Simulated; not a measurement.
# Si2Tm, PBEsol with spin-orbit coupling: a self-consistent calculation at fixed positions

Program: an electronic-structure code (development build), plane waves with its own PAW datasets. The cell matches entry 4344491 of the Crystallography Open Database, at 1.000 times its volume per atom.

## Input

Lengths are in Å, energies in eV and positions fractional. Keys for the starting density, mixing and convergence are left out.

```yaml
crystal:
  lattice:
    - [3.77056421, 0.0, 0.0]
    - [-1.8852821, 3.26540862, 0.0]
    - [0.0, 0.0, 4.0706091]
  atoms:
    - { symbol: Si, position: [0.3333, 0.6667, 0.5] }
    - { symbol: Si, position: [0.6666, 0.3333, 0.5] }
    - { symbol: Tm, position: [0.0, 0.0, 0.0], spin: 2, spin_axis: [0.0, 0.0, 1.0] }
kpoints:
  mp_grid: { grid: [6, 6, 5], shift: [0.0, 0.0, 0.0] }
magnetization:
  noncollinear: true
  spin_orbit: true
scf:
  occupations: { method: fermi_dirac }
hamiltonian:
  pseudopotentials: { kind: paw_fr }
  xc: pbesol
basis:
  ecutwfc: 420
```

## Result

- Free energy: -14054.9046 eV per cell, -4684.9682 eV per atom (its zero depends on the PAW datasets)
- Energy extrapolated to zero smearing: -14054.7972 eV per cell
- Valence electrons: 31
- k-points at the start of the run: 63
- Spin: spinor wavefunctions
- Total spin moment of the cell: about (0.0, 0.0, 0.9) μB

Electrons near each atom are the smooth valence density's integral over a sphere (radii in Å: Si 1.40, Tm 1.40). The spheres may overlap, only waves up to 11 Å⁻¹ are summed, and the values aren't ionic charges. The spin moments are the program's own, under a smooth weight round each atom that overlaps its neighbours', so an atom can show some of a neighbour's spin and they needn't add up to the total.

| Atom | Electrons | Spin moment (x, y, z), μB |
|---|---|---|
| Si 1 | 4.07 | 0.00, 0.00, -0.01 |
| Si 2 | 4.07 | 0.00, 0.00, -0.01 |
| Tm 3 | 21.06 | 0.00, 0.00, 0.96 |

Long-wave Fourier components of the smooth valence density, as its integral over the cell times exp(-iG·r), in electrons:

| h k l | d, Å | Re | Im |
|---|---|---|---|
| 0 0 1 | 4.071 | 14.2 | 0.00 |
| 0 1 0 | 3.265 | 15.1 | 0.00 |
| 1 0 0 | 3.265 | 15.1 | 0.00 |
| 1 -1 0 | 3.265 | 15.1 | 0.00 |
| 0 1 1 | 2.547 | 14.7 | 0.00 |
| 0 1 -1 | 2.547 | 14.7 | 0.00 |
| 1 0 1 | 2.547 | 14.7 | 0.00 |
| 1 0 -1 | 2.547 | 14.7 | 0.00 |
| 1 -1 1 | 2.547 | 14.7 | 0.00 |
| 1 -1 -1 | 2.547 | 14.7 | 0.00 |
| 0 0 2 | 2.035 | 11.9 | 0.00 |
| 1 -2 0 | 1.885 | 10.7 | 0.00 |
| 1 1 0 | 1.885 | 10.7 | 0.00 |
| 2 -1 0 | 1.885 | 10.7 | 0.00 |

This state isn't known to be the ground state. An open f shell has many self-consistent states, and a run often ends in a higher one.
